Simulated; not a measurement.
# Sn2As4Zn2, r2SCAN: a self-consistent calculation at fixed positions

Program: an electronic-structure code (development build), plane waves with its own PAW datasets. The cell is a slab in vacuum. It was generated, and needn't be a real material.

## Input

Lengths are in Å, energies in eV and positions fractional. Keys for the starting density, mixing and convergence are left out.

```yaml
crystal:
  lattice:
    - [5.736144, 0.0, 0.0]
    - [-0.112499, -5.663878, 0.0]
    - [0.0, 0.0, 21.22251225]
  atoms:
    - { symbol: Sn, position: [0.949966, 0.933425, 0.59948191] }
    - { symbol: Sn, position: [0.941637, 0.439607, 0.46863343] }
    - { symbol: As, position: [0.665923, 0.684405, 0.53479823] }
    - { symbol: As, position: [0.194398, 0.693712, 0.40051809] }
    - { symbol: As, position: [0.183623, 0.192756, 0.53599534] }
    - { symbol: As, position: [0.670738, 0.203576, 0.40255693] }
    - { symbol: Zn, position: [0.425412, 0.454775, 0.59470304] }
    - { symbol: Zn, position: [0.425217, 0.929101, 0.47417163] }
kpoints:
  mp_grid: { grid: [3, 3, 1], shift: [0.5, 0.5, 0.0] }
magnetization:
  spin_polarized: false
scf:
  occupations: { method: fermi_dirac }
  lower_state_search: "off"
hamiltonian:
  pseudopotentials: { kind: paw }
  xc: r2scan
efield:
  axis: 3
  dipole_correction: true
  amplitude: -0.25
basis:
  ecutwfc: 500
```

## Result

- Free energy: -38182.5257 eV per cell, -4772.8157 eV per atom (its zero depends on the PAW datasets)
- Energy extrapolated to zero smearing: -38182.4506 eV per cell
- Valence electrons: 112
- k-points at the start of the run: 5
- Spin: not polarised

Electrons near each atom are the smooth valence density's integral over a sphere (radii in Å: Sn 1.40, As 1.40, Zn 1.40). The spheres may overlap, only waves up to 11 Å⁻¹ are summed, and the values aren't ionic charges.

| Atom | Electrons |
|---|---|
| Sn 1 | 12.30 |
| Sn 2 | 12.51 |
| As 3 | 14.35 |
| As 4 | 13.88 |
| As 5 | 14.42 |
| As 6 | 13.84 |
| Zn 7 | 11.23 |
| Zn 8 | 11.43 |

Long-wave Fourier components of the smooth valence density, as its integral over the cell times exp(-iG·r), in electrons:

| h k l | d, Å | Re | Im |
|---|---|---|---|
| 0 0 1 | 21.223 | -99.4 | -0.56 |
| 0 0 2 | 10.611 | 67.1 | 0.32 |
| 0 0 3 | 7.074 | -27.9 | 1.17 |
| 1 0 0 | 5.735 | 0.02 | -3.28 |
| 0 1 0 | 5.664 | -2.09 | 1.58 |
| 1 0 1 | 5.536 | 0.62 | 4.31 |
| 1 0 -1 | 5.536 | 0.12 | 1.50 |
| 0 1 1 | 5.472 | 0.97 | 0.36 |
| 0 1 -1 | 5.472 | 3.23 | -2.68 |
| 0 0 4 | 5.306 | -4.24 | -3.73 |
| 1 0 2 | 5.045 | -1.88 | -3.61 |
| 1 0 -2 | 5.045 | -0.54 | -0.19 |
| 0 1 2 | 4.997 | -0.23 | -1.88 |
| 0 1 -2 | 4.997 | -3.64 | 2.28 |

This state isn't known to be the ground state.
